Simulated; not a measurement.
# AuCl5Cu, a composed functional: a self-consistent calculation at fixed positions

Program: an electronic-structure code (development build), plane waves with its own PAW datasets. The cell is a known structure type with other elements put in, then strained and with its atoms displaced. It was generated, and needn't be a real material.

## Input

Lengths are in Å, energies in eV and positions fractional. Keys for the starting density, mixing and convergence are left out.

```yaml
crystal:
  lattice:
    - [6.969381, 0.003425, -0.003045]
    - [0.043555, 6.239681, -0.014458]
    - [-0.714152, -1.410643, 4.412844]
  atoms:
    - { symbol: Au, position: [0.993472, 0.991765, 0.990608] }
    - { symbol: Cl, position: [0.133078, 0.272247, 0.799954] }
    - { symbol: Cl, position: [0.852644, 0.73882, 0.193134] }
    - { symbol: Cl, position: [0.495677, 0.501664, 0.517506] }
    - { symbol: Cl, position: [0.685688, 0.133671, 0.880669] }
    - { symbol: Cl, position: [0.320199, 0.8679, 0.137224] }
    - { symbol: Cu, position: [0.48097, 0.499445, 0.980401] }
kpoints:
  mp_grid: { grid: [3, 3, 4], shift: [0.0, 0.0, 0.5] }
magnetization:
  spin_polarized: false
scf:
  occupations: { method: fermi_dirac }
  lower_state_search: "off"
hamiltonian:
  pseudopotentials: { kind: paw }
  xc: { exchange: r2scan, correlation: pbe }
basis:
  ecutwfc: 500
```

## Result

- Free energy: -25212.9466 eV per cell, -3601.8495 eV per atom (its zero depends on the PAW datasets)
- Energy extrapolated to zero smearing: -25212.8950 eV per cell
- Valence electrons: 73
- k-points at the start of the run: 18
- Spin: not polarised

Electrons near each atom are the smooth valence density's integral over a sphere (radii in Å: Au 1.40, Cl 1.28, Cu 1.40). The spheres may overlap, only waves up to 11 Å⁻¹ are summed, and the values aren't ionic charges.

| Atom | Electrons |
|---|---|
| Au 1 | 17.67 |
| Cl 2 | 6.14 |
| Cl 3 | 6.17 |
| Cl 4 | 6.23 |
| Cl 5 | 6.17 |
| Cl 6 | 6.15 |
| Cu 7 | 18.10 |

Long-wave Fourier components of the smooth valence density, as its integral over the cell times exp(-iG·r), in electrons:

| h k l | d, Å | Re | Im |
|---|---|---|---|
| 1 0 0 | 6.881 | -4.02 | -1.14 |
| 0 1 0 | 5.939 | -0.21 | 0.85 |
| 1 -1 0 | 4.591 | 33.9 | 2.69 |
| 0 0 1 | 4.409 | 36.1 | 3.15 |
| 1 1 0 | 4.407 | 31.6 | 3.28 |
| 0 1 -1 | 4.212 | -6.92 | 2.87 |
| 1 0 -1 | 4.012 | 1.56 | 0.53 |
| 1 1 -1 | 3.804 | 25.9 | 0.21 |
| 1 0 1 | 3.471 | 2.20 | -1.68 |
| 2 0 0 | 3.441 | 24.6 | 4.97 |
| 1 -1 1 | 3.412 | 12.7 | 4.71 |
| 0 1 1 | 3.113 | 14.6 | -1.52 |
| 2 -1 0 | 3.032 | 1.76 | -2.47 |
| 1 -1 -1 | 2.990 | 25.6 | -1.22 |

This state isn't known to be the ground state.
